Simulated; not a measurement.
# Rb2Br6Sn, Hartree-Fock: a self-consistent calculation at fixed positions

Program: an electronic-structure code (development build), plane waves with its own PAW datasets. The cell is a known structure type with other elements put in, at an estimated volume. It was generated, and needn't be a real material.

## Input

Lengths are in Å, energies in eV and positions fractional. Keys for the starting density, mixing and convergence are left out.

```yaml
crystal:
  lattice:
    - [0.0, 5.242596, 5.242596]
    - [5.242596, 0.0, 5.242596]
    - [5.242596, 5.242596, 0.0]
  atoms:
    - { symbol: Rb, position: [0.25, 0.25, 0.25] }
    - { symbol: Rb, position: [0.75, 0.75, 0.75] }
    - { symbol: Br, position: [0.75979, 0.24021, 0.24021] }
    - { symbol: Br, position: [0.24021, 0.75979, 0.24021] }
    - { symbol: Br, position: [0.24021, 0.75979, 0.75979] }
    - { symbol: Br, position: [0.75979, 0.24021, 0.75979] }
    - { symbol: Br, position: [0.24021, 0.24021, 0.75979] }
    - { symbol: Br, position: [0.75979, 0.75979, 0.24021] }
    - { symbol: Sn, position: [0.0, 0.0, 0.0] }
kpoints:
  mp_grid: { grid: [2, 2, 2], shift: [0, 0, 0] }
magnetization:
  spin_polarized: false
scf:
  occupations: { method: fermi_dirac }
hamiltonian:
  pseudopotentials: { kind: paw }
  xc: hf
total_charge: -2
basis:
  ecutwfc: 420
```

## Result

The hybrid ran on the mesh above. Its free energy and density were then corrected to a 3×3×3 mesh, by adding the change that a PBE run showed between the two meshes.

- Free energy: -28878.3554 eV per cell, -3208.7062 eV per atom (its zero depends on the PAW datasets)
- Valence electrons: 76
- k-points at the start of the run: 3
- Spin: not polarised

Electrons near each atom are the smooth valence density's integral over a sphere (radii in Å: Rb 1.40, Br 1.40, Sn 1.40). The spheres may overlap, only waves up to 11 Å⁻¹ are summed, and the values aren't ionic charges.

| Atom | Electrons |
|---|---|
| Rb 1 | 7.46 |
| Rb 2 | 7.46 |
| Br 3 | 6.33 |
| Br 4 | 6.33 |
| Br 5 | 6.33 |
| Br 6 | 6.33 |
| Br 7 | 6.33 |
| Br 8 | 6.33 |
| Sn 9 | 12.70 |

Long-wave Fourier components of the smooth valence density, as its integral over the cell times exp(-iG·r), in electrons:

| h k l | d, Å | Re | Im |
|---|---|---|---|
| 1 1 1 | 6.054 | 13.9 | 0.00 |
| 0 0 1 | 6.054 | 13.9 | 0.00 |
| 0 1 0 | 6.054 | 13.9 | 0.00 |
| 1 0 0 | 6.054 | 13.9 | 0.00 |
| 0 1 1 | 5.243 | 9.15 | 0.00 |
| 1 0 1 | 5.243 | 9.15 | 0.00 |
| 1 1 0 | 5.243 | 9.15 | 0.00 |
| 1 1 2 | 3.707 | 11.9 | 0.00 |
| 1 -1 0 | 3.707 | 11.9 | 0.00 |
| 0 1 -1 | 3.707 | 11.9 | 0.00 |
| 1 0 -1 | 3.707 | 11.9 | 0.00 |
| 1 2 1 | 3.707 | 11.9 | 0.00 |
| 2 1 1 | 3.707 | 11.9 | 0.00 |
| 0 2 1 | 3.161 | 8.10 | 0.00 |

This state isn't known to be the ground state.
